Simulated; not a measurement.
# Ce2Os4, r2SCAN: a self-consistent calculation at fixed positions

Program: an electronic-structure code (development build), plane waves with its own PAW datasets. The cell is strained, with displaced atoms. It was generated, and needn't be a real material.

## Input

Lengths are in Å, energies in eV and positions fractional. Keys for the starting density, mixing and convergence are left out.

```yaml
crystal:
  lattice:
    - [-0.031173, 3.797682, 3.842446]
    - [3.773178, 0.023998, 3.787275]
    - [3.806924, 3.776256, -0.009747]
  atoms:
    - { symbol: Ce, position: [0.994395, 0.999546, 0.018493] }
    - { symbol: Ce, position: [0.293066, 0.245071, 0.236392] }
    - { symbol: Os, position: [0.640802, 0.611846, 0.620537] }
    - { symbol: Os, position: [0.143959, 0.632356, 0.597992] }
    - { symbol: Os, position: [0.611189, 0.595046, 0.157891] }
    - { symbol: Os, position: [0.599896, 0.129984, 0.627394] }
kpoints:
  mp_grid: { grid: [4, 4, 4], shift: [0.0, 0.0, 0.5] }
magnetization:
  spin_polarized: false
scf:
  occupations: { method: fermi_dirac }
  lower_state_search: standard
hamiltonian:
  pseudopotentials: { kind: paw }
  xc: r2scan
basis:
  ecutwfc: 500
```

## Result

- Free energy: -58770.7088 eV per cell, -9795.1181 eV per atom (its zero depends on the PAW datasets)
- Energy extrapolated to zero smearing: -58770.5931 eV per cell
- Valence electrons: 88
- k-points at the start of the run: 32
- Spin: not polarised

Electrons near each atom are the smooth valence density's integral over a sphere (radii in Å: Ce 1.40, Os 1.40). The spheres may overlap, only waves up to 11 Å⁻¹ are summed, and the values aren't ionic charges.

| Atom | Electrons |
|---|---|
| Ce 1 | 9.49 |
| Ce 2 | 9.54 |
| Os 3 | 15.04 |
| Os 4 | 15.09 |
| Os 5 | 15.16 |
| Os 6 | 15.11 |

Long-wave Fourier components of the smooth valence density, as the integral over the cell of the density times exp(-iG·r), in electrons:

| h k l | d, Å | Re | Im |
|---|---|---|---|
| 1 0 0 | 4.429 | -14.0 | 7.91 |
| 0 0 1 | 4.396 | -12.6 | 5.65 |
| 1 1 1 | 4.381 | -7.05 | -11.8 |
| 0 1 0 | 4.345 | -11.5 | 7.38 |
| 1 1 0 | 3.819 | 3.48 | 1.97 |
| 0 1 1 | 3.805 | 3.34 | -1.36 |
| 1 0 1 | 3.775 | 1.64 | 0.72 |
| 1 0 -1 | 2.719 | 7.54 | -0.43 |
| 2 1 1 | 2.701 | 6.56 | 3.38 |
| 1 1 2 | 2.681 | 6.92 | 2.02 |
| 1 -1 0 | 2.679 | 6.90 | -4.15 |
| 1 2 1 | 2.673 | 6.78 | -0.41 |
| 0 1 -1 | 2.669 | 7.40 | -4.03 |
| 2 1 0 | 2.318 | 14.2 | 9.84 |

This state isn't known to be the ground state. Spin polarisation was switched off, and a magnetic state may lie much lower.
